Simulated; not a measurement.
# Zn6Ge3La2, r2SCAN: a self-consistent calculation at fixed positions

Program: an electronic-structure code (development build), plane waves with its own PAW datasets. The cell matches entry 1533546 of the Crystallography Open Database, at 1.035 times its volume per atom.

## Input

Lengths are in Å, energies in eV and positions fractional. Keys for the starting density, mixing and convergence are left out.

```yaml
crystal:
  lattice:
    - [7.79869789, 0.0, 0.0]
    - [-3.89934895, 6.7538739, 0.0]
    - [0.0, 0.0, 4.19799149]
  atoms:
    - { symbol: Zn, position: [0.188, 0.0, 0.0] }
    - { symbol: Zn, position: [0.812, 0.812, 0.0] }
    - { symbol: Zn, position: [0.0, 0.188, 0.0] }
    - { symbol: Ge, position: [0.3775, 0.0, 0.5] }
    - { symbol: Ge, position: [0.6225, 0.6225, 0.5] }
    - { symbol: Ge, position: [0.0, 0.3775, 0.5] }
    - { symbol: La, position: [0.3333, 0.6667, 0.0] }
    - { symbol: La, position: [0.6667, 0.3333, 0.0] }
    - { symbol: Zn, position: [0.7089, 0.0, 0.5] }
    - { symbol: Zn, position: [0.2911, 0.2911, 0.5] }
    - { symbol: Zn, position: [0.0, 0.7089, 0.5] }
kpoints:
  mp_grid: { grid: [3, 3, 4], shift: [0.0, 0.0, 0.0] }
magnetization:
  spin_polarized: false
scf:
  occupations: { method: fermi_dirac }
  lower_state_search: "off"
hamiltonian:
  pseudopotentials: { kind: paw }
  xc: r2scan
basis:
  ecutwfc: 500
```

## Result

- Free energy: -45397.5851 eV per cell, -4127.0532 eV per atom (its zero depends on the PAW datasets)
- Energy extrapolated to zero smearing: -45397.5604 eV per cell
- Valence electrons: 136
- k-points at the start of the run: 12
- Spin: not polarised

Electrons near each atom are the smooth valence density's integral over a sphere (radii in Å: Zn 1.40, Ge 1.40, La 1.40). The spheres may overlap, only waves up to 11 Å⁻¹ are summed, and the values aren't ionic charges.

| Atom | Electrons |
|---|---|
| Zn 1 | 11.38 |
| Zn 2 | 11.38 |
| Zn 3 | 11.38 |
| Ge 4 | 13.15 |
| Ge 5 | 13.15 |
| Ge 6 | 13.15 |
| La 7 | 8.17 |
| La 8 | 8.17 |
| Zn 9 | 11.18 |
| Zn 10 | 11.18 |
| Zn 11 | 11.18 |

Long-wave Fourier components of the smooth valence density, as its integral over the cell times exp(-iG·r), in electrons:

| h k l | d, Å | Re | Im |
|---|---|---|---|
| 0 1 0 | 6.754 | 10.5 | 0.00 |
| 1 0 0 | 6.754 | 10.5 | 0.00 |
| 1 -1 0 | 6.754 | 10.5 | 0.00 |
| 0 0 1 | 4.198 | -21.7 | 0.00 |
| 1 1 0 | 3.899 | -16.8 | -14.3 |
| 1 -2 0 | 3.899 | -16.8 | -14.3 |
| 2 -1 0 | 3.899 | -16.8 | 14.3 |
| 0 1 1 | 3.565 | 11.3 | 0.00 |
| 0 1 -1 | 3.565 | 11.3 | 0.00 |
| 1 0 1 | 3.565 | 11.3 | 0.00 |
| 1 0 -1 | 3.565 | 11.3 | 0.00 |
| 1 -1 1 | 3.565 | 11.3 | 0.00 |
| 1 -1 -1 | 3.565 | 11.3 | 0.00 |
| 0 2 0 | 3.377 | -4.17 | 0.00 |

This state isn't known to be the ground state.
